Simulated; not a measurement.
# Sr2Cu6P5, a composed functional: a self-consistent calculation at fixed positions

Program: an electronic-structure code (development build), plane waves with its own PAW datasets. The cell is disordered. It was generated, and needn't be a real material.

## Input

Lengths are in Å, energies in eV and positions fractional. Keys for the starting density, mixing and convergence are left out.

```yaml
crystal:
  lattice:
    - [5.183247, 0.095374, 0.288356]
    - [0.001595, 5.977192, -0.537342]
    - [0.128757, -0.030704, 7.049201]
  atoms:
    - { symbol: Sr, position: [0.146383, 0.120423, 0.289375] }
    - { symbol: Sr, position: [0.503332, 0.554021, 0.054684] }
    - { symbol: Cu, position: [0.802432, 0.223832, 0.645758] }
    - { symbol: Cu, position: [0.024268, 0.470296, 0.883296] }
    - { symbol: Cu, position: [0.98245, 0.665808, 0.218559] }
    - { symbol: Cu, position: [0.797635, 0.812535, 0.68215] }
    - { symbol: Cu, position: [0.335217, 0.703899, 0.698107] }
    - { symbol: Cu, position: [0.475445, 0.087981, 0.89101] }
    - { symbol: P, position: [0.035041, 0.514406, 0.509936] }
    - { symbol: P, position: [0.628994, 0.568789, 0.431807] }
    - { symbol: P, position: [0.636473, 0.202713, 0.344196] }
    - { symbol: P, position: [0.318405, 0.285302, 0.639264] }
    - { symbol: P, position: [0.048225, 0.951633, 0.928943] }
kpoints:
  mp_grid: { grid: [4, 3, 3], shift: [0.0, 0.5, 0.5] }
magnetization:
  spin_polarized: false
scf:
  occupations: { method: fermi_dirac }
  lower_state_search: "off"
hamiltonian:
  pseudopotentials: { kind: paw }
  xc: { exchange: b88, correlation: lda }
basis:
  ecutwfc: 420
```

## Result

- Free energy: -51062.6893 eV per cell, -3927.8992 eV per atom (its zero depends on the PAW datasets)
- Energy extrapolated to zero smearing: -51062.6055 eV per cell
- Valence electrons: 159
- k-points at the start of the run: 19
- Spin: not polarised

Electrons near each atom are the smooth valence density's integral over a sphere (radii in Å: Sr 1.40, Cu 1.40, P 1.39). The spheres may overlap, only waves up to 11 Å⁻¹ are summed, and the values aren't ionic charges.

| Atom | Electrons |
|---|---|
| Sr 1 | 8.40 |
| Sr 2 | 8.17 |
| Cu 3 | 18.81 |
| Cu 4 | 18.68 |
| Cu 5 | 18.68 |
| Cu 6 | 18.77 |
| Cu 7 | 18.79 |
| Cu 8 | 18.61 |
| P 9 | 5.11 |
| P 10 | 4.96 |
| P 11 | 4.81 |
| P 12 | 4.79 |
| P 13 | 4.49 |

Long-wave Fourier components of the smooth valence density, as its integral over the cell times exp(-iG·r), in electrons:

| h k l | d, Å | Re | Im |
|---|---|---|---|
| 0 0 1 | 6.999 | 3.35 | 42.5 |
| 0 1 0 | 5.973 | -11.6 | 11.2 |
| 1 0 0 | 5.177 | 16.8 | 9.06 |
| 0 1 -1 | 4.774 | -5.93 | -9.44 |
| 0 1 1 | 4.344 | -2.55 | 6.63 |
| 1 0 1 | 4.321 | -11.2 | -28.8 |
| 1 0 -1 | 4.020 | 4.49 | -1.54 |
| 1 1 0 | 3.953 | -16.1 | 16.4 |
| 1 -1 0 | 3.873 | -29.0 | -1.79 |
| 1 -1 1 | 3.572 | -40.2 | -35.4 |
| 0 0 2 | 3.500 | -32.7 | -8.91 |
| 1 1 -1 | 3.450 | -23.4 | 2.12 |
| 1 1 1 | 3.434 | -25.2 | 6.29 |
| 1 -1 -1 | 3.231 | 18.0 | 7.46 |

This state isn't known to be the ground state.
